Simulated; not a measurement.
# V2Rh6, PBE: a self-consistent calculation at fixed positions

Program: an electronic-structure code (development build), plane waves with its own PAW datasets. The cell is strained, with displaced atoms. It was generated, and needn't be a real material.

## Input

Lengths are in Å, energies in eV and positions fractional. Keys for the starting density, mixing and convergence are left out.

```yaml
crystal:
  lattice:
    - [7.51098, -0.014825, 0.001434]
    - [-0.007413, 3.764367, -0.002375]
    - [0.000717, -0.002375, 3.761248]
  atoms:
    - { symbol: V, position: [0.002582, 0.982491, 3.4e-05] }
    - { symbol: V, position: [0.498982, 0.002265, 0.007097] }
    - { symbol: Rh, position: [0.005927, 0.506905, 0.506007] }
    - { symbol: Rh, position: [0.489836, 0.507589, 0.510487] }
    - { symbol: Rh, position: [0.254562, 0.999995, 0.495697] }
    - { symbol: Rh, position: [0.744524, 0.006239, 0.496952] }
    - { symbol: Rh, position: [0.230857, 0.479183, 0.990199] }
    - { symbol: Rh, position: [0.747405, 0.505207, 0.999104] }
kpoints:
  mp_grid: { grid: [3, 5, 5], shift: [0.5, 0.5, 0.5] }
magnetization:
  spin_polarized: false
scf:
  occupations: { method: fermi_dirac }
  lower_state_search: "off"
hamiltonian:
  pseudopotentials: { kind: paw }
  xc: pbe
basis:
  ecutwfc: 420
```

## Result

- Free energy: -44244.9109 eV per cell, -5530.6139 eV per atom (its zero depends on the PAW datasets)
- Energy extrapolated to zero smearing: -44244.8225 eV per cell
- Valence electrons: 128
- k-points at the start of the run: 38
- Spin: not polarised

Electrons near each atom are the smooth valence density's integral over a sphere (radii in Å: V 1.40, Rh 1.40). The spheres may overlap, only waves up to 11 Å⁻¹ are summed, and the values aren't ionic charges.

| Atom | Electrons |
|---|---|
| V 1 | 12.50 |
| V 2 | 12.44 |
| Rh 3 | 16.62 |
| Rh 4 | 16.57 |
| Rh 5 | 16.64 |
| Rh 6 | 16.52 |
| Rh 7 | 16.67 |
| Rh 8 | 16.53 |

Long-wave Fourier components of the smooth valence density, as the integral over the cell of the density times exp(-iG·r), in electrons:

| h k l | d, Å | Re | Im |
|---|---|---|---|
| 1 0 0 | 7.511 | 0.66 | -1.73 |
| 0 1 0 | 3.764 | -5.81 | 0.35 |
| 0 0 1 | 3.761 | -5.87 | 1.13 |
| 2 0 0 | 3.756 | -5.59 | -3.08 |
| 1 -1 0 | 3.371 | -0.63 | -0.12 |
| 1 0 1 | 3.364 | 2.55 | 1.25 |
| 1 0 -1 | 3.363 | 1.31 | 0.90 |
| 1 1 0 | 3.360 | -3.38 | 1.68 |
| 2 -1 0 | 2.664 | -3.98 | -1.07 |
| 0 1 -1 | 2.662 | -4.05 | 1.71 |
| 0 1 1 | 2.659 | -4.01 | -3.12 |
| 2 0 1 | 2.658 | -3.56 | -2.69 |
| 2 0 -1 | 2.657 | -3.74 | -3.62 |
| 2 1 0 | 2.653 | -4.58 | 4.67 |

This state isn't known to be the ground state.
